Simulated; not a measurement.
# Zr2Te2Ge2, r2SCAN: a self-consistent calculation at fixed positions

Program: an electronic-structure code (development build), plane waves with its own PAW datasets. The cell is strained, with displaced atoms. It was generated, and needn't be a real material.

## Input

Lengths are in Å, energies in eV and positions fractional. Keys for the starting density, mixing and convergence are left out.

```yaml
crystal:
  lattice:
    - [3.869728, 0.014805, 0.005677]
    - [0.014805, 3.914482, -0.02762]
    - [0.012747, -0.06202, 8.701702]
  atoms:
    - { symbol: Zr, position: [0.990041, 0.48752, 0.235512] }
    - { symbol: Zr, position: [0.461151, 0.057428, 0.76023] }
    - { symbol: Te, position: [0.989907, 0.422753, 0.619051] }
    - { symbol: Te, position: [0.520574, 0.025884, 0.398971] }
    - { symbol: Ge, position: [0.966367, 0.967309, 0.985728] }
    - { symbol: Ge, position: [0.471471, 0.480248, 0.005678] }
kpoints:
  mp_grid: { grid: [5, 5, 2], shift: [0.0, 0.0, 0.0] }
magnetization:
  spin_polarized: false
scf:
  occupations: { method: fermi_dirac }
  lower_state_search: "off"
hamiltonian:
  pseudopotentials: { kind: paw }
  xc: r2scan
basis:
  ecutwfc: 500
```

## Result

- Free energy: -30989.2467 eV per cell, -5164.8744 eV per atom (its zero depends on the PAW datasets)
- Energy extrapolated to zero smearing: -30989.2141 eV per cell
- Valence electrons: 84
- k-points at the start of the run: 26
- Spin: not polarised

Electrons near each atom are the smooth valence density's integral over a sphere (radii in Å: Zr 1.40, Te 1.40, Ge 1.40). The spheres may overlap, only waves up to 11 Å⁻¹ are summed, and the values aren't ionic charges.

| Atom | Electrons |
|---|---|
| Zr 1 | 9.92 |
| Zr 2 | 10.13 |
| Te 3 | 14.34 |
| Te 4 | 14.22 |
| Ge 5 | 13.08 |
| Ge 6 | 13.12 |

Long-wave Fourier components of the smooth valence density, as the integral over the cell of the density times exp(-iG·r), in electrons:

| h k l | d, Å | Re | Im |
|---|---|---|---|
| 0 0 1 | 8.701 | 5.36 | 2.03 |
| 0 0 2 | 4.351 | 11.0 | 0.29 |
| 0 1 0 | 3.914 | 0.57 | -9.65 |
| 1 0 0 | 3.870 | 0.17 | 1.15 |
| 0 1 -1 | 3.589 | -6.14 | 3.63 |
| 0 1 1 | 3.551 | 2.17 | 7.69 |
| 1 0 1 | 3.540 | 3.06 | -0.18 |
| 1 0 -1 | 3.532 | -1.42 | -2.54 |
| 0 1 -2 | 2.930 | 5.21 | -18.4 |
| 0 0 3 | 2.900 | 24.5 | -0.12 |
| 1 0 2 | 2.896 | -3.07 | -15.5 |
| 0 1 2 | 2.889 | -0.99 | 23.1 |
| 1 0 -2 | 2.887 | -1.45 | 18.8 |
| 1 1 0 | 2.762 | -9.03 | 4.37 |

This state isn't known to be the ground state.
